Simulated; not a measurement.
# As4Si2Al2, r2SCAN: a self-consistent calculation at fixed positions

Program: an electronic-structure code (development build), plane waves with its own PAW datasets. The cell is a known structure type with other elements put in, then strained and with its atoms displaced. It was generated, and needn't be a real material.

## Input

Lengths are in Å, energies in eV and positions fractional. Keys for the starting density, mixing and convergence are left out.

```yaml
crystal:
  lattice:
    - [0.008223, 6.058626, -0.017223]
    - [6.049847, 0.008223, 0.005527]
    - [3.024165, 3.048603, -5.353625]
  atoms:
    - { symbol: As, position: [0.66311, 0.079233, 0.277714] }
    - { symbol: As, position: [0.880455, 0.949222, 0.759239] }
    - { symbol: As, position: [0.069354, 0.679791, 0.239635] }
    - { symbol: As, position: [0.362587, 0.349562, 0.777031] }
    - { symbol: Si, position: [0.999828, 0.965979, 0.028472] }
    - { symbol: Si, position: [0.755659, 0.26519, 0.510378] }
    - { symbol: Al, position: [0.265573, 0.765835, 0.508711] }
    - { symbol: Al, position: [0.453363, 0.476989, 0.017345] }
kpoints:
  mp_grid: { grid: [4, 4, 4], shift: [0.0, 0.5, 0.0] }
magnetization:
  spin_polarized: false
scf:
  occupations: { method: fermi_dirac }
  lower_state_search: "off"
hamiltonian:
  pseudopotentials: { kind: paw }
  xc: r2scan
basis:
  ecutwfc: 500
```

## Result

- Free energy: -21814.3776 eV per cell, -2726.7972 eV per atom (its zero depends on the PAW datasets)
- Energy extrapolated to zero smearing: -21814.3137 eV per cell
- Valence electrons: 74
- k-points at the start of the run: 32
- Spin: not polarised

Electrons near each atom are the smooth valence density's integral over a sphere (radii in Å: As 1.40, Si 1.40, Al 1.40). The spheres may overlap, only waves up to 11 Å⁻¹ are summed, and the values aren't ionic charges.

| Atom | Electrons |
|---|---|
| As 1 | 14.18 |
| As 2 | 14.19 |
| As 3 | 14.55 |
| As 4 | 14.21 |
| Si 5 | 4.20 |
| Si 6 | 3.25 |
| Al 7 | 1.85 |
| Al 8 | 1.81 |

Long-wave Fourier components of the smooth valence density, as its integral over the cell times exp(-iG·r), in electrons:

| h k l | d, Å | Re | Im |
|---|---|---|---|
| 0 0 1 | 5.348 | 1.54 | -0.45 |
| 1 0 1 | 5.284 | 8.28 | -9.00 |
| 0 1 0 | 5.270 | 11.4 | -1.43 |
| 0 1 1 | 5.262 | 10.0 | 0.31 |
| 1 0 0 | 5.259 | 6.96 | 5.03 |
| 1 1 1 | 4.287 | 1.83 | 6.11 |
| 1 -1 0 | 4.275 | 3.27 | 2.01 |
| 1 1 2 | 3.349 | -5.16 | -41.3 |
| 1 -1 1 | 3.348 | 2.07 | 36.0 |
| 1 1 0 | 3.340 | 5.91 | 41.8 |
| 1 -1 -1 | 3.331 | 12.6 | -38.7 |
| 1 0 2 | 3.080 | -6.58 | -7.80 |
| 0 1 -1 | 3.074 | -11.2 | 1.84 |
| 0 1 2 | 3.069 | -2.34 | 2.12 |

This state isn't known to be the ground state.
